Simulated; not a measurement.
# S8Sm4Cu2Cs2, PBE: a self-consistent calculation at fixed positions

Program: an electronic-structure code (development build), plane waves with its own PAW datasets. The cell is a known structure type with other elements put in, then strained and with its atoms displaced. It was generated, and needn't be a real material.

## Input

Lengths are in Å, energies in eV and positions fractional. Keys for the starting density, mixing and convergence are left out.

```yaml
crystal:
  lattice:
    - [4.01199, -0.025971, -0.038758]
    - [2.051095, -7.087485, -0.056362]
    - [0.133747, -0.073492, -13.738614]
  atoms:
    - { symbol: S, position: [0.283838, 0.467385, 0.39595] }
    - { symbol: S, position: [0.744185, 0.511364, 0.888308] }
    - { symbol: S, position: [0.743981, 0.519888, 0.61119] }
    - { symbol: S, position: [0.258411, 0.493808, 0.108026] }
    - { symbol: Sm, position: [0.365156, 0.259286, 0.941391] }
    - { symbol: Sm, position: [0.593057, 0.730573, 0.439396] }
    - { symbol: Sm, position: [0.643253, 0.73092, 0.066385] }
    - { symbol: Sm, position: [0.364239, 0.254087, 0.563398] }
    - { symbol: Cu, position: [0.872338, 0.316756, 0.748695] }
    - { symbol: Cu, position: [0.163099, 0.669596, 0.24896] }
    - { symbol: S, position: [0.413129, 0.161699, 0.747591] }
    - { symbol: S, position: [0.553536, 0.834332, 0.245187] }
    - { symbol: Cs, position: [0.100965, 0.773879, 0.746193] }
    - { symbol: Cs, position: [0.866535, 0.215636, 0.251146] }
    - { symbol: S, position: [0.005704, 0.003097, 0.00409] }
    - { symbol: S, position: [0.984537, 0.99446, 0.492367] }
kpoints:
  mp_grid: { grid: [5, 3, 2], shift: [0.0, 0.5, 0.5] }
magnetization:
  spin_polarized: false
scf:
  occupations: { method: fermi_dirac }
  lower_state_search: "off"
hamiltonian:
  pseudopotentials: { kind: paw }
  xc: pbe
basis:
  ecutwfc: 420
```

## Result

- Free energy: -64793.5734 eV per cell, -4049.5983 eV per atom (its zero depends on the PAW datasets)
- Energy extrapolated to zero smearing: -64791.9939 eV per cell
- Valence electrons: 168
- k-points at the start of the run: 15
- Spin: not polarised

Electrons near each atom are the smooth valence density's integral over a sphere (radii in Å: S 1.32, Sm 1.40, Cu 1.40, Cs 1.40). The spheres may overlap, only waves up to 11 Å⁻¹ are summed, and the values aren't ionic charges.

| Atom | Electrons |
|---|---|
| S 1 | 5.41 |
| S 2 | 5.40 |
| S 3 | 5.41 |
| S 4 | 5.47 |
| Sm 5 | 13.69 |
| Sm 6 | 13.70 |
| Sm 7 | 13.77 |
| Sm 8 | 13.72 |
| Cu 9 | 18.79 |
| Cu 10 | 18.70 |
| S 11 | 5.55 |
| S 12 | 5.51 |
| Cs 13 | 6.73 |
| Cs 14 | 6.73 |
| S 15 | 5.34 |
| S 16 | 5.35 |

Long-wave Fourier components of the smooth valence density, as its integral over the cell times exp(-iG·r), in electrons:

| h k l | d, Å | Re | Im |
|---|---|---|---|
| 0 0 1 | 13.736 | -0.35 | -0.56 |
| 0 1 0 | 7.074 | -22.9 | -0.86 |
| 0 0 2 | 6.868 | -6.59 | -2.35 |
| 0 1 1 | 6.316 | 45.7 | 1.38 |
| 0 1 -1 | 6.262 | -46.3 | -0.98 |
| 0 1 2 | 4.953 | 12.4 | -0.08 |
| 0 1 -2 | 4.902 | 9.47 | -0.28 |
| 0 0 3 | 4.579 | -0.14 | -1.79 |
| 1 1 0 | 3.872 | -5.51 | -2.82 |
| 0 1 3 | 3.862 | 11.8 | -3.15 |
| 1 0 0 | 3.846 | -3.75 | -3.69 |
| 0 1 -3 | 3.826 | -11.0 | -3.14 |
| 1 1 1 | 3.748 | 14.4 | -3.18 |
| 1 0 1 | 3.719 | -11.5 | 6.06 |

This state isn't known to be the ground state.
